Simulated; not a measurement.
# Fe4C4O12, PBE +U: a self-consistent calculation at fixed positions

Program: an electronic-structure code (development build), plane waves with its own PAW datasets. The cell matches entry 5000036 of the Crystallography Open Database, at 1.012 times its volume per atom.

## Input

Lengths are in Å, energies in eV and positions fractional. Keys for the starting density, mixing and convergence are left out.

```yaml
crystal:
  lattice:
    - [2.35553779, -1.35997212, 10.29562208]
    - [-2.35553779, 1.35997212, 5.14781104]
    - [2.35553779, 4.07991637, 0.0]
  atoms:
    - { symbol: Fe, position: [0.0, 0.0, 0.0], spin: 4.0 }
    - { symbol: Fe, position: [0.5, 0.0, 0.5], spin: 4.0 }
    - { symbol: Fe, position: [0.0, 0.5, 0.5], spin: -4.0 }
    - { symbol: Fe, position: [0.5, 0.5, 0.0], spin: -4.0 }
    - { symbol: C, position: [0.25, 0.25, 0.0] }
    - { symbol: C, position: [0.75, 0.25, 0.5] }
    - { symbol: C, position: [0.25, 0.75, 0.5] }
    - { symbol: C, position: [0.75, 0.75, 0.0] }
    - { symbol: O, position: [0.387135, 0.97573, 0.137135] }
    - { symbol: O, position: [0.887135, 0.97573, 0.637135] }
    - { symbol: O, position: [0.112865, 0.52427, 0.137135] }
    - { symbol: O, position: [0.612865, 0.52427, 0.637135] }
    - { symbol: O, position: [0.25, 0.25, 0.72573] }
    - { symbol: O, position: [0.75, 0.25, 0.22573] }
    - { symbol: O, position: [0.112865, 0.02427, 0.362865] }
    - { symbol: O, position: [0.612865, 0.02427, 0.862865] }
    - { symbol: O, position: [0.387135, 0.47573, 0.362865] }
    - { symbol: O, position: [0.887135, 0.47573, 0.862865] }
    - { symbol: O, position: [0.25, 0.75, 0.77427] }
    - { symbol: O, position: [0.75, 0.75, 0.27427] }
kpoints:
  mp_grid: { grid: [3, 5, 4], shift: [0.0, 0.5, 0.5] }
magnetization:
  spin_polarized: true
scf:
  occupations: { method: fermi_dirac }
hamiltonian:
  pseudopotentials: { kind: paw }
  xc: pbe
  hubbard:
    projectors: all-electron-ortho-atomic
    sites: [{ species: Fe, l: d, u: 3.45, j: 0.42 }]
basis:
  ecutwfc: 420
```

## Result

- Free energy: -25726.7542 eV per cell, -1286.3377 eV per atom (its zero depends on the PAW datasets)
- Energy extrapolated to zero smearing: -25726.7542 eV per cell
- Valence electrons: 152
- k-points at the start of the run: 30
- Spin: collinear
- Total spin moment of the cell: about 0.0 μB

Electrons near each atom are the smooth valence density's integral over a sphere (radii in Å: Fe 1.40, C 1.06, O 0.95). The spheres may overlap, only waves up to 11 Å⁻¹ are summed, and the values aren't ionic charges. The spin moments are the program's own, from other spheres that don't overlap.

| Atom | Electrons | Spin moment, μB |
|---|---|---|
| Fe 1 | 15.23 | 3.46 |
| Fe 2 | 15.23 | 3.46 |
| Fe 3 | 15.23 | -3.46 |
| Fe 4 | 15.23 | -3.46 |
| C 5 | 5.89 | 0.00 |
| C 6 | 5.89 | 0.00 |
| C 7 | 5.89 | 0.00 |
| C 8 | 5.89 | 0.00 |
| O 9 | 5.97 | 0.00 |
| O 10 | 5.97 | 0.00 |
| O 11 | 5.97 | 0.00 |
| O 12 | 5.97 | 0.00 |
| O 13 | 5.97 | 0.00 |
| O 14 | 5.97 | 0.00 |
| O 15 | 5.97 | 0.00 |
| O 16 | 5.97 | 0.00 |
| O 17 | 5.97 | 0.00 |
| O 18 | 5.97 | 0.00 |
| O 19 | 5.97 | 0.00 |
| O 20 | 5.97 | 0.00 |

Long-wave Fourier components of the smooth valence density, as its integral over the cell times exp(-iG·r), in electrons:

| h k l | d, Å | Re | Im |
|---|---|---|---|
| 1 0 -1 | 3.945 | 0.06 | 0.00 |
| 1 0 1 | 3.945 | -0.06 | 0.00 |
| 1 1 1 | 3.607 | 26.1 | 0.00 |
| 1 1 -1 | 3.607 | 26.1 | 0.00 |
| 2 0 0 | 3.607 | 26.0 | 0.00 |
| 3 1 -1 | 2.804 | 62.7 | 0.00 |
| 3 1 1 | 2.804 | 62.7 | 0.00 |
| 2 2 0 | 2.804 | 62.8 | 0.00 |
| 4 2 0 | 2.574 | -13.2 | 0.00 |
| 3 2 1 | 2.463 | -0.34 | 0.00 |
| 3 2 -1 | 2.463 | 0.34 | 0.00 |
| 0 0 2 | 2.356 | 25.9 | 0.00 |
| 1 -1 -1 | 2.356 | 25.8 | 0.00 |
| 1 -1 1 | 2.356 | 25.8 | 0.00 |

This state isn't known to be the ground state.
